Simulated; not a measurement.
# TbGe2Co2Mn2As2Nb2, PBE: a self-consistent calculation at fixed positions

Program: an electronic-structure code (development build), plane waves with its own PAW datasets. The cell is a stack of two films. It was generated, and needn't be a real material.

## Input

Lengths are in Å, energies in eV and positions fractional. Keys for the starting density, mixing and convergence are left out.

```yaml
crystal:
  lattice:
    - [5.114494, 0.029939, 0.065537]
    - [0.664121, -4.118691, 0.005698]
    - [0.133448, 0.007948, 10.653818]
  atoms:
    - { symbol: Tb, position: [0.734553, 0.722883, 0.178841] }
    - { symbol: Ge, position: [0.092754, 0.047201, 0.31153] }
    - { symbol: Ge, position: [0.385113, 0.405907, 0.043182] }
    - { symbol: Co, position: [0.141964, 0.013414, 0.092411] }
    - { symbol: Co, position: [0.302256, 0.471238, 0.284799] }
    - { symbol: Mn, position: [0.833913, 0.466737, 0.918264] }
    - { symbol: Mn, position: [0.340482, 0.936897, 0.903769] }
    - { symbol: As, position: [0.37367, 0.422689, 0.755093] }
    - { symbol: As, position: [0.820746, 0.917366, 0.472193] }
    - { symbol: Nb, position: [0.774761, 0.49776, 0.628563] }
    - { symbol: Nb, position: [0.309194, 0.957252, 0.603743] }
kpoints:
  mp_grid: { grid: [4, 5, 2], shift: [0.0, 0.5, 0.5] }
magnetization:
  spin_polarized: false
scf:
  occupations: { method: fermi_dirac }
  lower_state_search: "off"
hamiltonian:
  pseudopotentials: { kind: paw }
  xc: pbe
basis:
  ecutwfc: 420
```

## Result

- Free energy: -55389.7709 eV per cell, -5035.4337 eV per atom (its zero depends on the PAW datasets)
- Energy extrapolated to zero smearing: -55389.0809 eV per cell
- Valence electrons: 167
- k-points at the start of the run: 20
- Spin: not polarised

Electrons near each atom are the smooth valence density's integral over a sphere (radii in Å: Tb 1.40, Ge 1.40, Co 1.39, Mn 1.40, As 1.40, Nb 1.40). The spheres may overlap, only waves up to 11 Å⁻¹ are summed, and the values aren't ionic charges.

| Atom | Electrons |
|---|---|
| Tb 1 | 16.93 |
| Ge 2 | 13.34 |
| Ge 3 | 13.16 |
| Co 4 | 16.89 |
| Co 5 | 16.58 |
| Mn 6 | 13.98 |
| Mn 7 | 14.45 |
| As 8 | 14.28 |
| As 9 | 14.28 |
| Nb 10 | 11.27 |
| Nb 11 | 11.12 |

Long-wave Fourier components of the smooth valence density, as its integral over the cell times exp(-iG·r), in electrons:

| h k l | d, Å | Re | Im |
|---|---|---|---|
| 0 0 1 | 10.651 | 18.6 | -14.1 |
| 0 0 2 | 5.326 | -2.92 | -9.09 |
| 1 0 0 | 5.053 | -1.91 | -22.0 |
| 1 0 1 | 4.611 | -12.4 | -32.5 |
| 1 0 -1 | 4.521 | -3.00 | 2.06 |
| 0 1 0 | 4.122 | -1.97 | 5.47 |
| 0 1 -1 | 3.846 | -18.9 | 6.69 |
| 0 1 1 | 3.843 | -2.69 | -17.1 |
| 1 0 2 | 3.713 | 12.2 | 18.1 |
| 1 0 -2 | 3.620 | 2.54 | 10.9 |
| 0 0 3 | 3.550 | 6.13 | 15.3 |
| 1 1 0 | 3.465 | 1.46 | -15.0 |
| 1 1 1 | 3.311 | 10.3 | -20.8 |
| 1 1 -1 | 3.280 | -13.4 | -15.6 |

This state isn't known to be the ground state.
